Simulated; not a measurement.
# Na3F3O3Mo, r2SCAN: a self-consistent calculation at fixed positions

Program: an electronic-structure code (development build), plane waves with its own PAW datasets. The cell matches entry 1532726 of the Crystallography Open Database, at 1.047 times its volume per atom.

## Input

Lengths are in Å, energies in eV and positions fractional. Keys for the starting density, mixing and convergence are left out.

```yaml
crystal:
  lattice:
    - [0.0, -3.263136, 4.694436]
    - [2.757228, -1.745209, -4.694436]
    - [5.92729, 0.0, 0.0]
  atoms:
    - { symbol: Na, position: [0.2275, 0.455, 0.3175] }
    - { symbol: F, position: [0.8246, 0.9566, 0.6908] }
    - { symbol: F, position: [0.3526, 0.1772, 0.6908] }
    - { symbol: F, position: [0.132, 0.4846, 0.6908] }
    - { symbol: O, position: [0.2542, 0.1548, 0.1533] }
    - { symbol: O, position: [0.6919, 0.9461, 0.1533] }
    - { symbol: O, position: [0.9006, 0.5925, 0.1533] }
    - { symbol: Mo, position: [0.0, 0.0, 0.0] }
    - { symbol: Na, position: [0.7349, 0.4698, 0.7953] }
    - { symbol: Na, position: [0.51, 0.02, 0.47] }
kpoints:
  mp_grid: { grid: [4, 5, 4], shift: [0.5, 0.0, 0.0] }
magnetization:
  spin_polarized: false
scf:
  occupations: { method: fermi_dirac }
  lower_state_search: "off"
hamiltonian:
  pseudopotentials: { kind: paw }
  xc: r2scan
basis:
  ecutwfc: 500
```

## Result

- Free energy: -13578.1393 eV per cell, -1357.8139 eV per atom (its zero depends on the PAW datasets)
- Energy extrapolated to zero smearing: -13578.1393 eV per cell
- Valence electrons: 80
- k-points at the start of the run: 40
- Spin: not polarised

Electrons near each atom are the smooth valence density's integral over a sphere (radii in Å: Na 1.40, F 0.96, O 0.95, Mo 1.40). The spheres may overlap, only waves up to 11 Å⁻¹ are summed, and the values aren't ionic charges.

| Atom | Electrons |
|---|---|
| Na 1 | 8.32 |
| F 2 | 6.75 |
| F 3 | 6.75 |
| F 4 | 6.75 |
| O 5 | 5.72 |
| O 6 | 5.71 |
| O 7 | 5.71 |
| Mo 8 | 13.70 |
| Na 9 | 8.30 |
| Na 10 | 8.35 |

Long-wave Fourier components of the smooth valence density, as its integral over the cell times exp(-iG·r), in electrons:

| h k l | d, Å | Re | Im |
|---|---|---|---|
| 0 0 1 | 4.923 | 4.21 | 3.51 |
| 0 1 1 | 4.694 | 8.68 | 0.80 |
| 1 0 0 | 4.694 | 8.68 | -0.80 |
| 1 -1 0 | 4.694 | 8.68 | 0.80 |
| 0 1 0 | 4.112 | 8.56 | -8.63 |
| 1 0 1 | 4.112 | 8.56 | 8.63 |
| 1 -1 -1 | 4.112 | 8.56 | -8.63 |
| 1 0 -1 | 2.960 | 20.4 | 5.99 |
| 0 1 2 | 2.960 | 20.4 | -5.99 |
| 1 -1 1 | 2.960 | 20.4 | -6.00 |
| 2 -1 0 | 2.859 | 14.9 | 1.96 |
| 1 1 1 | 2.859 | 14.9 | -1.96 |
| 1 -2 -1 | 2.859 | 14.9 | -1.96 |
| 0 1 -1 | 2.537 | -1.25 | 4.55 |

This state isn't known to be the ground state.
